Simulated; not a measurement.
# Ta2O9SrBa3, r2SCAN: a self-consistent calculation at fixed positions

Program: an electronic-structure code (development build), plane waves with its own PAW datasets. The cell matches entry 4124646 of the Crystallography Open Database, at 0.965 times its volume per atom.

## Input

Lengths are in Å, energies in eV and positions fractional. Keys for the starting density, mixing and convergence are left out.

```yaml
crystal:
  lattice:
    - [5.87981321, 0.0, 0.0]
    - [-2.93990661, 5.09206647, 0.0]
    - [0.0, 0.0, 7.38188314]
  atoms:
    - { symbol: Ta, position: [0.3333, 0.6667, 0.1667] }
    - { symbol: Ta, position: [0.6667, 0.3333, 0.8333] }
    - { symbol: O, position: [0.1667, 0.8333, 0.3333] }
    - { symbol: O, position: [0.1667, 0.3334, 0.3333] }
    - { symbol: O, position: [0.6666, 0.8333, 0.3333] }
    - { symbol: O, position: [0.8333, 0.1667, 0.6667] }
    - { symbol: O, position: [0.3334, 0.1667, 0.6667] }
    - { symbol: O, position: [0.8333, 0.6666, 0.6667] }
    - { symbol: Sr, position: [0.0, 0.0, 0.5] }
    - { symbol: Ba, position: [0.0, 0.0, 0.0] }
    - { symbol: O, position: [0.5, 0.0, 0.0] }
    - { symbol: O, position: [0.0, 0.5, 0.0] }
    - { symbol: O, position: [0.5, 0.5, 0.0] }
    - { symbol: Ba, position: [0.3333, 0.6667, 0.6667] }
    - { symbol: Ba, position: [0.6667, 0.3333, 0.3333] }
kpoints:
  mp_grid: { grid: [4, 4, 3], shift: [0.0, 0.0, 0.5] }
magnetization:
  spin_polarized: false
scf:
  occupations: { method: fermi_dirac }
  lower_state_search: "off"
hamiltonian:
  pseudopotentials: { kind: paw }
  xc: r2scan
basis:
  ecutwfc: 500
```

## Result

- Free energy: -46474.5224 eV per cell, -3098.3015 eV per atom (its zero depends on the PAW datasets)
- Energy extrapolated to zero smearing: -46474.5224 eV per cell
- Valence electrons: 120
- k-points at the start of the run: 17
- Spin: not polarised

Electrons near each atom are the smooth valence density's integral over a sphere (radii in Å: Ta 1.40, O 0.95, Sr 1.40, Ba 1.40). The spheres may overlap, only waves up to 11 Å⁻¹ are summed, and the values aren't ionic charges.

| Atom | Electrons |
|---|---|
| Ta 1 | 11.25 |
| Ta 2 | 11.25 |
| O 3 | 5.72 |
| O 4 | 5.72 |
| O 5 | 5.72 |
| O 6 | 5.72 |
| O 7 | 5.72 |
| O 8 | 5.72 |
| Sr 9 | 9.10 |
| Ba 10 | 7.36 |
| O 11 | 5.75 |
| O 12 | 5.75 |
| O 13 | 5.75 |
| Ba 14 | 7.36 |
| Ba 15 | 7.36 |

Long-wave Fourier components of the smooth valence density, as its integral over the cell times exp(-iG·r), in electrons:

| h k l | d, Å | Re | Im |
|---|---|---|---|
| 0 0 1 | 7.382 | 2.37 | 0.00 |
| 1 -1 0 | 5.092 | -2.18 | 0.00 |
| 0 1 0 | 5.092 | -2.17 | 0.00 |
| 1 0 0 | 5.092 | -2.17 | 0.00 |
| 1 -1 1 | 4.192 | 2.11 | 0.00 |
| 1 -1 -1 | 4.192 | -23.3 | 0.00 |
| 0 1 1 | 4.192 | 2.11 | 0.00 |
| 0 1 -1 | 4.192 | -23.3 | 0.00 |
| 1 0 1 | 4.192 | -23.3 | 0.00 |
| 1 0 -1 | 4.192 | 2.11 | 0.00 |
| 0 0 2 | 3.691 | -2.21 | 0.00 |
| 1 -1 2 | 2.988 | 14.0 | 0.00 |
| 1 -1 -2 | 2.988 | -1.45 | 0.00 |
| 0 1 2 | 2.988 | 14.0 | 0.00 |

This state isn't known to be the ground state.
